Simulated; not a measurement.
# O3TiLa, HSE06: a self-consistent calculation at fixed positions

Program: an electronic-structure code (development build), plane waves with its own PAW datasets. The cell is strained, with displaced atoms. It was generated, and needn't be a real material.

## Input

Lengths are in Å, energies in eV and positions fractional. Keys for the starting density, mixing and convergence are left out.

```yaml
crystal:
  lattice:
    - [3.996978, 0.010335, -0.048457]
    - [0.010335, 3.832741, 0.050325]
    - [-0.048457, 0.050325, 3.944564]
  atoms:
    - { symbol: O, position: [0.525657, 0.508257, 0.976184] }
    - { symbol: O, position: [0.991164, 0.49317, 0.514226] }
    - { symbol: O, position: [0.488006, 0.000264, 0.495079] }
    - { symbol: Ti, position: [0.501119, 0.521143, 0.496381], spin: 1.0 }
    - { symbol: La, position: [0.0142, 0.011922, 0.001564] }
kpoints:
  mp_grid: { grid: [3, 3, 3], shift: [0, 0, 0] }
magnetization:
  spin_polarized: true
scf:
  occupations: { method: fermi_dirac }
hamiltonian:
  pseudopotentials: { kind: paw }
  xc: hse06
basis:
  ecutwfc: 420
```

## Result

The hybrid ran on the mesh above. Its free energy and density were then corrected to a 5×5×5 mesh, by adding the change that a PBE run showed between the two meshes.

- Free energy: -10463.6327 eV per cell, -2092.7265 eV per atom (its zero depends on the PAW datasets)
- Valence electrons: 41
- k-points at the start of the run: 14
- Spin: collinear
- Total spin moment of the cell: about 0.2 μB

Electrons near each atom are the smooth valence density's integral over a sphere (radii in Å: O 0.95, Ti 1.40, La 1.40). The spheres may overlap, only waves up to 11 Å⁻¹ are summed, and the values aren't ionic charges. The spin moments are the program's own, from other spheres that don't overlap.

| Atom | Electrons | Spin moment, μB |
|---|---|---|
| O 1 | 5.78 | 0.00 |
| O 2 | 5.77 | 0.01 |
| O 3 | 5.82 | 0.00 |
| Ti 4 | 12.23 | 0.09 |
| La 5 | 8.08 | 0.01 |

Long-wave Fourier components of the smooth valence density, as its integral over the cell times exp(-iG·r), in electrons:

| h k l | d, Å | Re | Im |
|---|---|---|---|
| 1 0 0 | 3.996 | -7.97 | 0.26 |
| 0 0 1 | 3.943 | -8.06 | 0.82 |
| 0 1 0 | 3.832 | -7.98 | 0.75 |
| 1 0 -1 | 2.842 | 6.39 | 0.41 |
| 0 1 1 | 2.784 | 5.93 | -1.81 |
| 1 1 0 | 2.774 | 5.73 | -3.19 |
| 1 0 1 | 2.773 | 5.86 | 0.41 |
| 1 -1 0 | 2.758 | 5.78 | -0.05 |
| 0 1 -1 | 2.713 | 5.65 | 0.30 |
| 1 -1 -1 | 2.299 | 7.37 | -1.00 |
| 1 1 1 | 2.271 | 7.33 | 0.48 |
| 1 1 -1 | 2.267 | 7.07 | 0.13 |
| 1 -1 1 | 2.223 | 7.12 | -0.61 |
| 2 0 0 | 1.998 | 15.1 | -0.47 |

This state isn't known to be the ground state. A hybrid can settle in a wrong state on a partly filled d or f shell, so these values are doubtful.
